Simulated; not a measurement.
# Al4Tb2Sb2Ni, r2SCAN: a self-consistent calculation at fixed positions

Program: an electronic-structure code (development build), plane waves with its own PAW datasets. The cell is a known structure type with other elements put in, then strained and with its atoms displaced. It was generated, and needn't be a real material.

## Input

Lengths are in Å, energies in eV and positions fractional. Keys for the starting density, mixing and convergence are left out.

```yaml
crystal:
  lattice:
    - [0.050233, 4.354457, 0.073575]
    - [4.406992, 0.050233, 0.066114]
    - [2.073956, 2.030234, -10.558589]
  atoms:
    - { symbol: Al, position: [0.05429, 0.57754, 0.865983] }
    - { symbol: Al, position: [0.545262, 0.07056, 0.860411] }
    - { symbol: Al, position: [0.946933, 0.457352, 0.139565] }
    - { symbol: Al, position: [0.452175, 0.943751, 0.130357] }
    - { symbol: Tb, position: [0.175576, 0.208442, 0.623962] }
    - { symbol: Tb, position: [0.823108, 0.796426, 0.374331] }
    - { symbol: Sb, position: [0.347736, 0.348998, 0.333675] }
    - { symbol: Sb, position: [0.654809, 0.638243, 0.669564] }
    - { symbol: Ni, position: [0.003738, 0.009701, 0.994964] }
kpoints:
  mp_grid: { grid: [4, 4, 2], shift: [0.0, 0.0, 0.5] }
magnetization:
  spin_polarized: false
scf:
  occupations: { method: fermi_dirac }
  lower_state_search: standard
hamiltonian:
  pseudopotentials: { kind: paw }
  xc: r2scan
basis:
  ecutwfc: 500
```

## Result

- Free energy: -40912.3632 eV per cell, -4545.8181 eV per atom (its zero depends on the PAW datasets)
- Energy extrapolated to zero smearing: -40912.1992 eV per cell
- Valence electrons: 98
- k-points at the start of the run: 16
- Spin: not polarised

Electrons near each atom are the smooth valence density's integral over a sphere (radii in Å: Al 1.40, Tb 1.40, Sb 1.40, Ni 1.38). The spheres may overlap, only waves up to 11 Å⁻¹ are summed, and the values aren't ionic charges.

| Atom | Electrons |
|---|---|
| Al 1 | 1.93 |
| Al 2 | 1.94 |
| Al 3 | 1.90 |
| Al 4 | 1.91 |
| Tb 5 | 16.85 |
| Tb 6 | 16.84 |
| Sb 7 | 13.28 |
| Sb 8 | 13.28 |
| Ni 9 | 17.67 |

Long-wave Fourier components of the smooth valence density, as its integral over the cell times exp(-iG·r), in electrons:

| h k l | d, Å | Re | Im |
|---|---|---|---|
| 0 0 1 | 10.621 | -15.1 | 0.60 |
| 0 0 2 | 5.310 | 2.83 | 1.30 |
| 0 1 0 | 4.338 | 9.60 | -1.48 |
| 1 0 0 | 4.291 | 15.7 | -0.24 |
| 0 1 1 | 4.288 | 21.2 | -0.58 |
| 1 0 1 | 4.236 | 15.0 | 0.26 |
| 0 1 -1 | 3.790 | 12.3 | 0.16 |
| 1 0 -1 | 3.763 | 10.3 | -0.73 |
| 0 1 2 | 3.692 | 10.0 | 0.63 |
| 1 0 2 | 3.655 | 11.8 | -0.38 |
| 0 0 3 | 3.540 | 50.4 | 1.03 |
| 1 1 1 | 3.131 | 53.5 | -0.32 |
| 0 1 -2 | 3.103 | 30.0 | -2.72 |
| 1 0 -2 | 3.091 | 27.3 | -1.48 |

This state isn't known to be the ground state.
